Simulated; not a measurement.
# F10K4Sb2, PBE: a self-consistent calculation at fixed positions

Program: an electronic-structure code (development build), plane waves with its own PAW datasets. The cell is strained, with displaced atoms. It was generated, and needn't be a real material.

## Input

Lengths are in Å, energies in eV and positions fractional. Keys for the starting density, mixing and convergence are left out.

```yaml
crystal:
  lattice:
    - [6.158587, -0.125855, -0.149767]
    - [3.217061, -7.010597, 0.035451]
    - [0.155691, 0.104781, -6.437693]
  atoms:
    - { symbol: F, position: [0.339649, 0.780776, 0.007493] }
    - { symbol: F, position: [0.669505, 0.233166, 0.562507] }
    - { symbol: F, position: [0.0606, 0.221118, 0.982857] }
    - { symbol: F, position: [0.890627, 0.747786, 0.449593] }
    - { symbol: F, position: [0.632476, 0.2114, 0.970376] }
    - { symbol: F, position: [0.355854, 0.747687, 0.463315] }
    - { symbol: F, position: [0.907911, 0.781112, 0.015868] }
    - { symbol: F, position: [0.13677, 0.227172, 0.575489] }
    - { symbol: K, position: [0.600508, 0.851876, 0.704768] }
    - { symbol: K, position: [0.420851, 0.154414, 0.25719] }
    - { symbol: K, position: [0.187814, 0.52077, 0.730376] }
    - { symbol: K, position: [0.758046, 0.512874, 0.247315] }
    - { symbol: Sb, position: [0.924483, 0.171046, 0.716457] }
    - { symbol: Sb, position: [0.095084, 0.799119, 0.290751] }
    - { symbol: F, position: [0.790204, 0.512065, 0.766531] }
    - { symbol: F, position: [0.24192, 0.505721, 0.205849] }
kpoints:
  mp_grid: { grid: [3, 3, 3], shift: [0.5, 0.0, 0.0] }
magnetization:
  spin_polarized: false
scf:
  occupations: { method: cold, width: 0.0146 }
  lower_state_search: "off"
hamiltonian:
  pseudopotentials: { kind: paw }
  xc: pbe
basis:
  ecutwfc: 420
```

## Result

- Free energy: -27212.1934 eV per cell, -1700.7621 eV per atom (its zero depends on the PAW datasets)
- Energy extrapolated to zero smearing: -27212.1934 eV per cell
- Valence electrons: 136
- k-points at the start of the run: 14
- Spin: not polarised

Electrons near each atom are the smooth valence density's integral over a sphere (radii in Å: F 0.96, K 1.40, Sb 1.40). The spheres may overlap, only waves up to 11 Å⁻¹ are summed, and the values aren't ionic charges.

| Atom | Electrons |
|---|---|
| F 1 | 6.66 |
| F 2 | 6.83 |
| F 3 | 6.71 |
| F 4 | 6.89 |
| F 5 | 6.68 |
| F 6 | 6.78 |
| F 7 | 6.69 |
| F 8 | 6.87 |
| K 9 | 7.94 |
| K 10 | 7.89 |
| K 11 | 7.86 |
| K 12 | 7.82 |
| Sb 13 | 14.03 |
| Sb 14 | 13.81 |
| F 15 | 6.68 |
| F 16 | 6.70 |

Long-wave Fourier components of the smooth valence density, as the integral over the cell of the density times exp(-iG·r), in electrons:

| h k l | d, Å | Re | Im |
|---|---|---|---|
| 0 1 0 | 6.941 | -2.69 | 3.42 |
| 0 0 1 | 6.429 | -4.50 | 3.13 |
| 1 1 0 | 5.711 | 8.29 | 2.42 |
| 1 0 0 | 5.538 | 19.7 | 0.12 |
| 0 1 -1 | 4.798 | -21.7 | -5.36 |
| 0 1 1 | 4.639 | 19.2 | 0.26 |
| 1 1 1 | 4.339 | 18.5 | -0.95 |
| 1 0 1 | 4.322 | -18.6 | 4.29 |
| 1 1 -1 | 4.203 | -17.8 | 2.50 |
| 1 0 -1 | 4.081 | 16.6 | -4.34 |
| 1 2 0 | 3.773 | -5.95 | -0.67 |
| 1 -1 0 | 3.626 | -12.1 | -0.31 |
| 0 2 0 | 3.470 | -38.4 | -9.62 |
| 1 2 1 | 3.258 | 30.0 | 5.01 |

This state isn't known to be the ground state.
